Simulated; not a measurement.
# HoTe, PBE: a self-consistent calculation at fixed positions

Program: an electronic-structure code (development build), plane waves with its own PAW datasets. The cell matches entry 1539383 of the Crystallography Open Database, at 1.009 times its volume per atom.

## Input

Lengths are in Å, energies in eV and positions fractional. Keys for the starting density, mixing and convergence are left out.

```yaml
crystal:
  lattice:
    - [0.0, 3.054183, 3.054183]
    - [3.054183, 0.0, 3.054183]
    - [3.054183, 3.054183, 0.0]
  atoms:
    - { symbol: Ho, position: [0.0, 0.0, 0.0] }
    - { symbol: Te, position: [0.5, 0.5, 0.5] }
kpoints:
  mp_grid: { grid: [5, 5, 5], shift: [0.0, 0.0, 0.0] }
magnetization:
  spin_polarized: false
scf:
  occupations: { method: fermi_dirac }
  lower_state_search: "off"
hamiltonian:
  pseudopotentials: { kind: paw }
  xc: pbe
basis:
  ecutwfc: 420
```

## Result

- Free energy: -18300.1196 eV per cell, -9150.0598 eV per atom (its zero depends on the PAW datasets)
- Energy extrapolated to zero smearing: -18299.7766 eV per cell
- Valence electrons: 37
- k-points at the start of the run: 10
- Spin: not polarised

Electrons near each atom are the smooth valence density's integral over a sphere (radii in Å: Ho 1.40, Te 1.40). The spheres may overlap, only waves up to 11 Å⁻¹ are summed, and the values aren't ionic charges.

| Atom | Electrons |
|---|---|
| Ho 1 | 18.99 |
| Te 2 | 14.33 |

Long-wave Fourier components of the smooth valence density, as its integral over the cell times exp(-iG·r), in electrons:

| h k l | d, Å | Re | Im |
|---|---|---|---|
| 0 1 0 | 3.527 | 4.27 | 0.00 |
| 1 0 0 | 3.527 | 4.27 | 0.00 |
| 0 0 1 | 3.527 | 4.27 | 0.00 |
| 1 1 1 | 3.527 | 4.27 | 0.00 |
| 0 1 1 | 3.054 | 23.3 | 0.00 |
| 1 0 1 | 3.054 | 23.3 | 0.00 |
| 1 1 0 | 3.054 | 23.3 | 0.00 |
| 0 1 -1 | 2.160 | 16.9 | 0.00 |
| 1 0 -1 | 2.160 | 16.9 | 0.00 |
| 1 1 2 | 2.160 | 16.9 | 0.00 |
| 1 2 1 | 2.160 | 16.9 | 0.00 |
| 1 -1 0 | 2.160 | 16.9 | 0.00 |
| 2 1 1 | 2.160 | 16.9 | 0.00 |
| 0 2 1 | 1.842 | 3.25 | 0.00 |

This state isn't known to be the ground state.
